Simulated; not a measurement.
# S4Sn2, a composed functional: a self-consistent calculation at fixed positions

Program: an electronic-structure code (development build), plane waves with its own PAW datasets. The cell is a known structure type with other elements put in, at an estimated volume. It was generated, and needn't be a real material.

## Input

Lengths are in Å, energies in eV and positions fractional. Keys for the starting density, mixing and convergence are left out.

```yaml
crystal:
  lattice:
    - [0.0, 0.0, 5.944703]
    - [5.110068, -2.978776, 2.972352]
    - [5.110068, 2.978776, -2.972352]
  atoms:
    - { symbol: S, position: [0.2088, 0.9094, 0.327] }
    - { symbol: S, position: [0.7912, 0.0906, 0.673] }
    - { symbol: S, position: [0.2912, 0.327, 0.9094] }
    - { symbol: S, position: [0.7088, 0.673, 0.0906] }
    - { symbol: Sn, position: [0.25, 0.0, 0.0] }
    - { symbol: Sn, position: [0.75, 0.0, 0.0] }
kpoints:
  mp_grid: { grid: [4, 4, 4], shift: [0.0, 0.5, 0.5] }
magnetization:
  spin_polarized: false
scf:
  occupations: { method: cold, width: 0.0437 }
  lower_state_search: "off"
hamiltonian:
  pseudopotentials: { kind: paw }
  xc: { exchange: { pbe: 0.78, slater: 0.22 }, correlation: pbesol }
basis:
  ecutwfc: 420
```

## Result

- Free energy: -15554.5360 eV per cell, -2592.4227 eV per atom (its zero depends on the PAW datasets)
- Energy extrapolated to zero smearing: -15554.5360 eV per cell
- Valence electrons: 52
- k-points at the start of the run: 17
- Spin: not polarised

Electrons near each atom are the smooth valence density's integral over a sphere (radii in Å: S 1.32, Sn 1.40). The spheres may overlap, only waves up to 11 Å⁻¹ are summed, and the values aren't ionic charges.

| Atom | Electrons |
|---|---|
| S 1 | 5.48 |
| S 2 | 5.48 |
| S 3 | 5.48 |
| S 4 | 5.48 |
| Sn 5 | 12.81 |
| Sn 6 | 12.81 |

Long-wave Fourier components of the smooth valence density, as its integral over the cell times exp(-iG·r), in electrons:

| h k l | d, Å | Re | Im |
|---|---|---|---|
| 0 0 1 | 5.147 | 25.7 | 0.00 |
| 0 1 0 | 5.147 | 25.7 | 0.00 |
| 0 1 1 | 5.110 | 23.9 | 0.00 |
| 1 1 1 | 3.248 | -11.5 | 0.00 |
| 1 -1 -1 | 3.248 | 11.5 | 0.00 |
| 1 0 -2 | 3.248 | -11.5 | 0.00 |
| 1 2 0 | 3.248 | 11.5 | 0.00 |
| 0 1 -1 | 2.979 | 7.57 | 0.00 |
| 2 1 -1 | 2.972 | -5.29 | 0.00 |
| 0 1 2 | 2.957 | 14.3 | 0.00 |
| 0 2 1 | 2.957 | 14.3 | 0.00 |
| 1 0 1 | 2.577 | -2.86 | 0.00 |
| 1 -1 0 | 2.577 | 2.86 | 0.00 |
| 1 1 -2 | 2.577 | -2.86 | 0.00 |

This state isn't known to be the ground state.
